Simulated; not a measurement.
# K2Ni2O6, r2SCAN: a self-consistent calculation at fixed positions

Program: an electronic-structure code (development build), plane waves with its own PAW datasets. The cell is a known structure type with other elements put in, at an estimated volume. It was generated, and needn't be a real material.

## Input

Lengths are in Å, energies in eV and positions fractional. Keys for the starting density, mixing and convergence are left out.

```yaml
crystal:
  lattice:
    - [3.9491891, 3.9491891, 0.0]
    - [0.0, 3.9491891, 3.9491891]
    - [3.9491891, 0.0, 3.9491891]
  atoms:
    - { symbol: K, position: [0.25, 0.25, 0.25], spin: 0.0 }
    - { symbol: K, position: [0.75, 0.75, 0.75], spin: 0.0 }
    - { symbol: Ni, position: [0.0, 0.0, 0.0], spin: 2.0 }
    - { symbol: Ni, position: [0.5, 0.5, 0.5], spin: -2.0 }
    - { symbol: O, position: [0.25, 0.75, 0.25], spin: 0.0 }
    - { symbol: O, position: [0.75, 0.25, 0.75], spin: 0.0 }
    - { symbol: O, position: [0.25, 0.25, 0.75], spin: 0.0 }
    - { symbol: O, position: [0.75, 0.75, 0.25], spin: 0.0 }
    - { symbol: O, position: [0.25, 0.75, 0.75], spin: 0.0 }
    - { symbol: O, position: [0.75, 0.25, 0.25], spin: 0.0 }
kpoints:
  mp_grid: { grid: [4, 4, 4], shift: [0.0, 0.0, 0.0] }
magnetization:
  spin_polarized: true
scf:
  occupations: { method: fermi_dirac }
hamiltonian:
  pseudopotentials: { kind: paw }
  xc: r2scan
basis:
  ecutwfc: 500
```

## Result

- Free energy: -18178.2493 eV per cell, -1817.8249 eV per atom (its zero depends on the PAW datasets)
- Energy extrapolated to zero smearing: -18178.1123 eV per cell
- Valence electrons: 90
- k-points at the start of the run: 36 (the crystal's symmetry wasn't imposed)
- Spin: collinear
- Total spin moment of the cell: about -6.0 μB

Electrons near each atom are the smooth valence density's integral over a sphere (radii in Å: K 1.40, Ni 1.38, O 0.95). The spheres may overlap, only waves up to 11 Å⁻¹ are summed, and the values aren't ionic charges. The spin moments are the program's own, from other spheres that don't overlap.

| Atom | Electrons | Spin moment, μB |
|---|---|---|
| K 1 | 7.89 | -0.01 |
| K 2 | 7.91 | 0.01 |
| Ni 3 | 18.03 | 0.57 |
| Ni 4 | 17.97 | -1.87 |
| O 5 | 5.49 | -0.72 |
| O 6 | 5.49 | -0.72 |
| O 7 | 5.49 | -0.72 |
| O 8 | 5.49 | -0.72 |
| O 9 | 5.49 | -0.72 |
| O 10 | 5.49 | -0.72 |

Long-wave Fourier components of the smooth valence density, as its integral over the cell times exp(-iG·r), in electrons:

| h k l | d, Å | Re | Im |
|---|---|---|---|
| 0 1 0 | 4.560 | 0.02 | 0.11 |
| 1 0 0 | 4.560 | 0.02 | 0.11 |
| 1 1 1 | 4.560 | 0.02 | -0.11 |
| 0 0 1 | 4.560 | 0.02 | 0.11 |
| 1 0 1 | 3.949 | 27.3 | 0.00 |
| 1 1 0 | 3.949 | 27.3 | 0.00 |
| 0 1 1 | 3.949 | 27.3 | 0.00 |
| 1 2 1 | 2.792 | 26.8 | 0.00 |
| 0 1 -1 | 2.792 | 26.8 | 0.00 |
| 1 0 -1 | 2.792 | 26.8 | 0.00 |
| 1 1 2 | 2.792 | 26.8 | 0.00 |
| 1 -1 0 | 2.792 | 26.8 | 0.00 |
| 2 1 1 | 2.792 | 26.8 | 0.00 |
| 1 2 0 | 2.381 | 0.04 | 0.11 |

A later search on this cell and these settings reached a state 1.6 meV per atom lower, so the state above isn't the ground state.
